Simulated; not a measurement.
# Sb3Mg3Cu3, PBE: a self-consistent calculation at fixed positions

Program: an electronic-structure code (development build), plane waves with its own PAW datasets. The cell is a slab in vacuum. It was generated, and needn't be a real material.

## Input

Lengths are in Å, energies in eV and positions fractional. Keys for the starting density, mixing and convergence are left out.

```yaml
crystal:
  lattice:
    - [4.431435, 0.0, 0.0]
    - [-2.242249, -3.640281, 0.0]
    - [0.0, 0.0, 20.842719]
  atoms:
    - { symbol: Sb, position: [0.233123, 0.659105, 0.154074] }
    - { symbol: Sb, position: [0.548381, 0.356055, 0.319221] }
    - { symbol: Sb, position: [0.93791, 0.959295, 0.499675] }
    - { symbol: Mg, position: [0.573592, 0.349458, 0.072735] }
    - { symbol: Mg, position: [0.91069, 0.967587, 0.249118] }
    - { symbol: Mg, position: [0.251405, 0.636444, 0.410097] }
    - { symbol: Cu, position: [0.309834, 0.724906, 0.01388] }
    - { symbol: Cu, position: [0.561523, 0.315771, 0.188517] }
    - { symbol: Cu, position: [0.936073, 0.005317, 0.365017] }
kpoints:
  mp_grid: { grid: [5, 5, 1], shift: [0.5, 0.5, 0.0] }
magnetization:
  spin_polarized: false
scf:
  occupations: { method: fermi_dirac }
  lower_state_search: "off"
hamiltonian:
  pseudopotentials: { kind: paw }
  xc: pbe
basis:
  ecutwfc: 420
```

## Result

- Free energy: -45098.8870 eV per cell, -5010.9874 eV per atom (its zero depends on the PAW datasets)
- Energy extrapolated to zero smearing: -45098.8188 eV per cell
- Valence electrons: 132
- k-points at the start of the run: 13
- Spin: not polarised

Electrons near each atom are the smooth valence density's integral over a sphere (radii in Å: Sb 1.40, Mg 1.40, Cu 1.40). The spheres may overlap, only waves up to 11 Å⁻¹ are summed, and the values aren't ionic charges.

| Atom | Electrons |
|---|---|
| Sb 1 | 13.26 |
| Sb 2 | 13.33 |
| Sb 3 | 12.90 |
| Mg 4 | 8.99 |
| Mg 5 | 9.11 |
| Mg 6 | 8.94 |
| Cu 7 | 18.16 |
| Cu 8 | 18.82 |
| Cu 9 | 18.81 |

Long-wave Fourier components of the smooth valence density, as its integral over the cell times exp(-iG·r), in electrons:

| h k l | d, Å | Re | Im |
|---|---|---|---|
| 0 0 1 | 20.843 | 1.35 | -78.4 |
| 0 0 2 | 10.421 | 2.99 | 0.84 |
| 0 0 3 | 6.948 | 5.08 | -16.1 |
| 0 0 4 | 5.211 | 1.90 | 1.76 |
| 0 0 5 | 4.168 | 21.4 | 14.0 |
| 1 -1 0 | 3.798 | 8.66 | -4.70 |
| 1 0 0 | 3.773 | -5.68 | -6.01 |
| 1 -1 1 | 3.736 | -45.9 | -18.6 |
| 1 -1 -1 | 3.736 | -22.1 | 2.23 |
| 1 0 1 | 3.713 | -27.1 | -10.2 |
| 1 0 -1 | 3.713 | -36.5 | -25.7 |
| 0 1 0 | 3.640 | 2.98 | 4.75 |
| 0 1 1 | 3.586 | -35.7 | 7.24 |
| 0 1 -1 | 3.586 | -14.5 | 3.89 |

This state isn't known to be the ground state.
